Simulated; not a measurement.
# Tb2Se4, a composed functional: a self-consistent calculation at fixed positions

Program: an electronic-structure code (development build), plane waves with its own PAW datasets. The cell is a known structure type with other elements put in, then strained and with its atoms displaced. It was generated, and needn't be a real material.

## Input

Lengths are in Å, energies in eV and positions fractional. Keys for the starting density, mixing and convergence are left out.

```yaml
crystal:
  lattice:
    - [0.029812, 6.053527, -0.055793]
    - [3.914382, 0.020248, -0.055866]
    - [2.065829, 3.100464, -6.551166]
  atoms:
    - { symbol: Tb, position: [0.096981, 0.062557, 0.708741] }
    - { symbol: Tb, position: [0.839862, 0.883355, 0.284199] }
    - { symbol: Se, position: [0.805124, 0.492191, 0.962964] }
    - { symbol: Se, position: [0.209716, 0.466548, 0.011466] }
    - { symbol: Se, position: [0.342002, 0.905612, 0.384619] }
    - { symbol: Se, position: [0.692629, 0.146363, 0.609251] }
kpoints:
  mp_grid: { grid: [4, 5, 3], shift: [0.0, 0.0, 0.0] }
magnetization:
  spin_polarized: false
scf:
  occupations: { method: fermi_dirac }
  lower_state_search: "off"
hamiltonian:
  pseudopotentials: { kind: paw }
  xc: { exchange: pbe, correlation: lda }
basis:
  ecutwfc: 420
```

## Result

- Free energy: -42064.4624 eV per cell, -7010.7437 eV per atom (its zero depends on the PAW datasets)
- Energy extrapolated to zero smearing: -42064.1018 eV per cell
- Valence electrons: 102
- k-points at the start of the run: 31
- Spin: not polarised

Electrons near each atom are the smooth valence density's integral over a sphere (radii in Å: Tb 1.40, Se 1.40). The spheres may overlap, only waves up to 11 Å⁻¹ are summed, and the values aren't ionic charges.

| Atom | Electrons |
|---|---|
| Tb 1 | 17.02 |
| Tb 2 | 16.87 |
| Se 3 | 15.11 |
| Se 4 | 14.97 |
| Se 5 | 15.14 |
| Se 6 | 15.08 |

Long-wave Fourier components of the smooth valence density, as its integral over the cell times exp(-iG·r), in electrons:

| h k l | d, Å | Re | Im |
|---|---|---|---|
| 0 0 1 | 6.492 | -1.43 | 1.73 |
| 1 0 1 | 5.526 | 14.3 | 4.48 |
| 1 0 0 | 5.447 | 17.0 | 5.28 |
| 0 1 1 | 3.776 | -18.3 | -3.08 |
| 0 1 0 | 3.717 | 15.9 | -2.23 |
| 1 0 2 | 3.552 | -4.51 | -7.33 |
| 1 0 -1 | 3.490 | 10.4 | -8.09 |
| 1 1 1 | 3.301 | -3.24 | 12.7 |
| 1 -1 0 | 3.272 | -2.70 | 0.43 |
| 0 0 2 | 3.246 | 3.29 | 2.66 |
| 2 0 1 | 3.026 | 22.2 | 5.36 |
| 1 1 2 | 2.984 | 6.08 | -11.3 |
| 0 1 2 | 2.945 | -54.3 | -9.36 |
| 1 -1 -1 | 2.938 | 1.84 | 2.62 |

This state isn't known to be the ground state.
